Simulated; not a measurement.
# Al2Si2Na2, r2SCAN: a self-consistent calculation at fixed positions

Program: an electronic-structure code (development build), plane waves with its own PAW datasets. The cell matches entry 7221265 of the Crystallography Open Database, at 0.998 times its volume per atom.

## Input

Lengths are in Å, energies in eV and positions fractional. Keys for the starting density, mixing and convergence are left out.

```yaml
crystal:
  lattice:
    - [4.132231, 0.0, 0.0]
    - [0.0, 4.132231, 0.0]
    - [0.0, 0.0, 7.374058]
  atoms:
    - { symbol: Al, position: [0.75, 0.25, 0.0] }
    - { symbol: Al, position: [0.25, 0.75, 0.0] }
    - { symbol: Si, position: [0.25, 0.25, 0.223] }
    - { symbol: Si, position: [0.75, 0.75, 0.777] }
    - { symbol: Na, position: [0.25, 0.25, 0.622] }
    - { symbol: Na, position: [0.75, 0.75, 0.378] }
kpoints:
  mp_grid: { grid: [4, 4, 3], shift: [0.0, 0.0, 0.5] }
magnetization:
  spin_polarized: false
scf:
  occupations: { method: methfessel_paxton, width: 0.0111 }
  lower_state_search: "off"
hamiltonian:
  pseudopotentials: { kind: paw }
  xc: r2scan
basis:
  ecutwfc: 500
```

## Result

- Free energy: -5336.7185 eV per cell, -889.4531 eV per atom (its zero depends on the PAW datasets)
- Energy extrapolated to zero smearing: -5336.7184 eV per cell
- Valence electrons: 32
- k-points at the start of the run: 12
- Spin: not polarised

Electrons near each atom are the smooth valence density's integral over a sphere (radii in Å: Al 1.40, Si 1.40, Na 1.40). The spheres may overlap, only waves up to 11 Å⁻¹ are summed, and the values aren't ionic charges.

| Atom | Electrons |
|---|---|
| Al 1 | 2.06 |
| Al 2 | 2.06 |
| Si 3 | 3.29 |
| Si 4 | 3.29 |
| Na 5 | 8.27 |
| Na 6 | 8.27 |

Long-wave Fourier components of the smooth valence density, as its integral over the cell times exp(-iG·r), in electrons:

| h k l | d, Å | Re | Im |
|---|---|---|---|
| 0 0 1 | 7.374 | -6.31 | 0.00 |
| 0 0 2 | 3.687 | -0.98 | 0.00 |
| 0 1 1 | 3.605 | 6.41 | 0.00 |
| 0 1 -1 | 3.605 | -6.41 | 0.00 |
| 1 0 1 | 3.605 | 6.41 | 0.00 |
| 1 0 -1 | 3.605 | -6.41 | 0.00 |
| 1 1 0 | 2.922 | -14.3 | 0.00 |
| 1 -1 0 | 2.922 | 14.3 | 0.00 |
| 0 1 2 | 2.751 | -13.4 | 0.00 |
| 0 1 -2 | 2.751 | 13.4 | 0.00 |
| 1 0 2 | 2.751 | -13.4 | 0.00 |
| 1 0 -2 | 2.751 | 13.4 | 0.00 |
| 1 1 1 | 2.716 | 9.50 | 0.00 |
| 1 1 -1 | 2.716 | 9.50 | 0.00 |

This state isn't known to be the ground state.
